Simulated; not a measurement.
# Ir2O4, a composed functional: a self-consistent calculation at fixed positions

Program: an electronic-structure code (development build), plane waves with its own PAW datasets. The cell is strained, with displaced atoms. It was generated, and needn't be a real material.

## Input

Lengths are in Å, energies in eV and positions fractional. Keys for the starting density, mixing and convergence are left out.

```yaml
crystal:
  lattice:
    - [4.428403, 0.002799, -0.002955]
    - [0.002799, 4.420146, -0.009738]
    - [-0.002072, -0.006827, 3.123477]
  atoms:
    - { symbol: Ir, position: [0.992229, 0.036327, 0.005344], spin: 1.0 }
    - { symbol: Ir, position: [0.429941, 0.505283, 0.518216], spin: 1.0 }
    - { symbol: O, position: [0.24421, 0.28439, 0.99496] }
    - { symbol: O, position: [0.187499, 0.833004, 0.446185] }
    - { symbol: O, position: [0.769508, 0.67379, 0.013946] }
    - { symbol: O, position: [0.768206, 0.179341, 0.462405] }
kpoints:
  mp_grid: { grid: [4, 4, 6], shift: [0, 0, 0] }
magnetization:
  spin_polarized: true
scf:
  occupations: { method: fermi_dirac }
hamiltonian:
  pseudopotentials: { kind: paw }
  xc:
    exchange: hjs_pbesol
    correlation: pbesol
    exx: { coeff: 0.276, omega: 0.153 }
basis:
  ecutwfc: 420
```

## Result

- Free energy: -25919.7914 eV per cell, -4319.9652 eV per atom (its zero depends on the PAW datasets)
- Energy extrapolated to zero smearing: -25919.7815 eV per cell
- Valence electrons: 58
- k-points at the start of the run: 52
- Spin: collinear
- Total spin moment of the cell: about 0.0 μB

Electrons near each atom are the smooth valence density's integral over a sphere (radii in Å: Ir 1.40, O 0.95). The spheres may overlap, only waves up to 11 Å⁻¹ are summed, and the values aren't ionic charges. The spin moments are the program's own, from other spheres that don't overlap.

| Atom | Electrons | Spin moment, μB |
|---|---|---|
| Ir 1 | 18.04 | 0.00 |
| Ir 2 | 16.38 | 0.01 |
| O 3 | 6.23 | 0.01 |
| O 4 | 5.96 | 0.02 |
| O 5 | 5.70 | -0.01 |
| O 6 | 5.83 | -0.01 |

Long-wave Fourier components of the smooth valence density, as its integral over the cell times exp(-iG·r), in electrons:

| h k l | d, Å | Re | Im |
|---|---|---|---|
| 1 0 0 | 4.428 | 4.57 | -4.39 |
| 0 1 0 | 4.420 | 0.87 | -3.00 |
| 1 1 0 | 3.130 | 19.3 | 2.30 |
| 1 -1 0 | 3.126 | 20.2 | 4.73 |
| 0 0 1 | 3.123 | 0.15 | -1.99 |
| 0 1 -1 | 2.556 | 9.42 | -0.08 |
| 1 0 -1 | 2.554 | 13.8 | 5.29 |
| 1 0 1 | 2.551 | 14.9 | 1.79 |
| 0 1 1 | 2.546 | 10.5 | -4.33 |
| 1 1 -1 | 2.216 | -12.0 | -3.98 |
| 2 0 0 | 2.214 | -1.38 | 4.89 |
| 1 -1 1 | 2.212 | 10.3 | 0.21 |
| 0 2 0 | 2.210 | 4.03 | -4.42 |
| 1 -1 -1 | 2.207 | 12.3 | -3.21 |

This state isn't known to be the ground state.
